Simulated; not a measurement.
# TlBiS2, PBEsol with spin-orbit coupling: a self-consistent calculation at fixed positions

Program: an electronic-structure code (development build), plane waves with its own PAW datasets. The cell matches entry 2209681 of the Crystallography Open Database, at 0.999 times its volume per atom.

## Input

Lengths are in Å, energies in eV and positions fractional. Keys for the starting density, mixing and convergence are left out.

```yaml
crystal:
  lattice:
    - [2.05164, 3.55354, 0.0]
    - [-2.05164, 3.55354, 0.0]
    - [0.0, -2.369026, 7.289213]
  atoms:
    - { symbol: Tl, position: [0.5, 0.5, 0.5] }
    - { symbol: Bi, position: [0.0, 0.0, 0.0] }
    - { symbol: S, position: [0.2624, 0.2624, 0.7872] }
    - { symbol: S, position: [0.7376, 0.7376, 0.2128] }
kpoints:
  mp_grid: { grid: [5, 5, 3], shift: [0.0, 0.0, 0.0] }
magnetization:
  noncollinear: true
  spin_orbit: true
scf:
  occupations: { method: fermi_dirac }
hamiltonian:
  pseudopotentials: { kind: paw_fr }
  xc: pbesol
basis:
  ecutwfc: 420
```

## Result

- Free energy: -25384.6473 eV per cell, -6346.1618 eV per atom (its zero depends on the PAW datasets)
- Energy extrapolated to zero smearing: -25384.6444 eV per cell
- Valence electrons: 40
- k-points at the start of the run: 24
- Spin: spinor wavefunctions, with every site's spin moment under 0.01 μB

Electrons near each atom are the smooth valence density's integral over a sphere (radii in Å: Tl 1.40, Bi 1.40, S 1.32). The spheres may overlap, only waves up to 11 Å⁻¹ are summed, and the values aren't ionic charges.

| Atom | Electrons |
|---|---|
| Tl 1 | 11.16 |
| Bi 2 | 12.69 |
| S 3 | 5.19 |
| S 4 | 5.19 |

Long-wave Fourier components of the smooth valence density, as its integral over the cell times exp(-iG·r), in electrons:

| h k l | d, Å | Re | Im |
|---|---|---|---|
| 0 0 1 | 7.289 | 4.11 | 0.00 |
| 0 0 2 | 3.645 | 11.4 | 0.00 |
| 0 1 0 | 3.507 | 0.56 | 0.00 |
| 1 1 -1 | 3.507 | 0.56 | 0.00 |
| 1 0 0 | 3.507 | 0.56 | 0.00 |
| 0 1 -1 | 3.380 | 10.3 | 0.00 |
| 1 0 -1 | 3.380 | 10.3 | 0.00 |
| 1 1 0 | 3.380 | 10.3 | 0.00 |
| 0 1 1 | 2.979 | 19.6 | 0.00 |
| 1 1 -2 | 2.979 | 19.6 | 0.00 |
| 1 0 1 | 2.979 | 19.6 | 0.00 |
| 0 1 -2 | 2.758 | -0.81 | 0.00 |
| 1 0 -2 | 2.758 | -0.81 | 0.00 |
| 1 1 1 | 2.758 | -0.81 | 0.00 |

This state isn't known to be the ground state.
